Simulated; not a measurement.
# BaPtGe3, PBE: a self-consistent calculation at fixed positions

Program: an electronic-structure code (development build), plane waves with its own PAW datasets. The cell is strained, with displaced atoms. It was generated, and needn't be a real material.

## Input

Lengths are in Å, energies in eV and positions fractional. Keys for the starting density, mixing and convergence are left out.

```yaml
crystal:
  lattice:
    - [-0.023844, 4.647697, 0.10926]
    - [4.456194, -0.023844, -0.006451]
    - [2.223408, 2.189416, -5.096521]
  atoms:
    - { symbol: Ba, position: [0.065192, 0.973329, 0.994113] }
    - { symbol: Pt, position: [0.619543, 0.643841, 0.72798] }
    - { symbol: Ge, position: [0.453559, 0.42394, 0.184195] }
    - { symbol: Ge, position: [0.782601, 0.25874, 0.527449] }
    - { symbol: Ge, position: [0.300337, 0.727092, 0.431489] }
kpoints:
  mp_grid: { grid: [4, 5, 4], shift: [0.5, 0.0, 0.0] }
magnetization:
  spin_polarized: false
scf:
  occupations: { method: fermi_dirac }
  lower_state_search: "off"
hamiltonian:
  pseudopotentials: { kind: paw }
  xc: pbe
basis:
  ecutwfc: 420
```

## Result

- Free energy: -31359.5146 eV per cell, -6271.9029 eV per atom (its zero depends on the PAW datasets)
- Energy extrapolated to zero smearing: -31359.4812 eV per cell
- Valence electrons: 70
- k-points at the start of the run: 40
- Spin: not polarised

Electrons near each atom are the smooth valence density's integral over a sphere (radii in Å: Ba 1.40, Pt 1.40, Ge 1.40). The spheres may overlap, only waves up to 11 Å⁻¹ are summed, and the values aren't ionic charges.

| Atom | Electrons |
|---|---|
| Ba 1 | 7.47 |
| Pt 2 | 17.17 |
| Ge 3 | 13.19 |
| Ge 4 | 12.98 |
| Ge 5 | 13.00 |

Long-wave Fourier components of the smooth valence density, as its integral over the cell times exp(-iG·r), in electrons:

| h k l | d, Å | Re | Im |
|---|---|---|---|
| 0 0 1 | 5.144 | -13.4 | 1.12 |
| 1 0 0 | 4.309 | -17.2 | 4.29 |
| 1 0 1 | 4.159 | -15.6 | -3.94 |
| 0 1 1 | 4.093 | -4.32 | -0.18 |
| 0 1 0 | 4.085 | -15.3 | 6.36 |
| 1 -1 0 | 3.232 | 5.60 | 3.76 |
| 1 1 1 | 3.199 | 5.67 | -2.32 |
| 1 0 -1 | 2.823 | 15.5 | -6.56 |
| 1 -1 -1 | 2.780 | 22.8 | -11.1 |
| 1 1 0 | 2.755 | 26.5 | -8.14 |
| 0 1 2 | 2.721 | 1.89 | 0.19 |
| 0 1 -1 | 2.714 | 8.15 | -3.49 |
| 1 0 2 | 2.698 | 24.6 | 2.79 |
| 1 -1 1 | 2.695 | 19.2 | -4.03 |

This state isn't known to be the ground state.
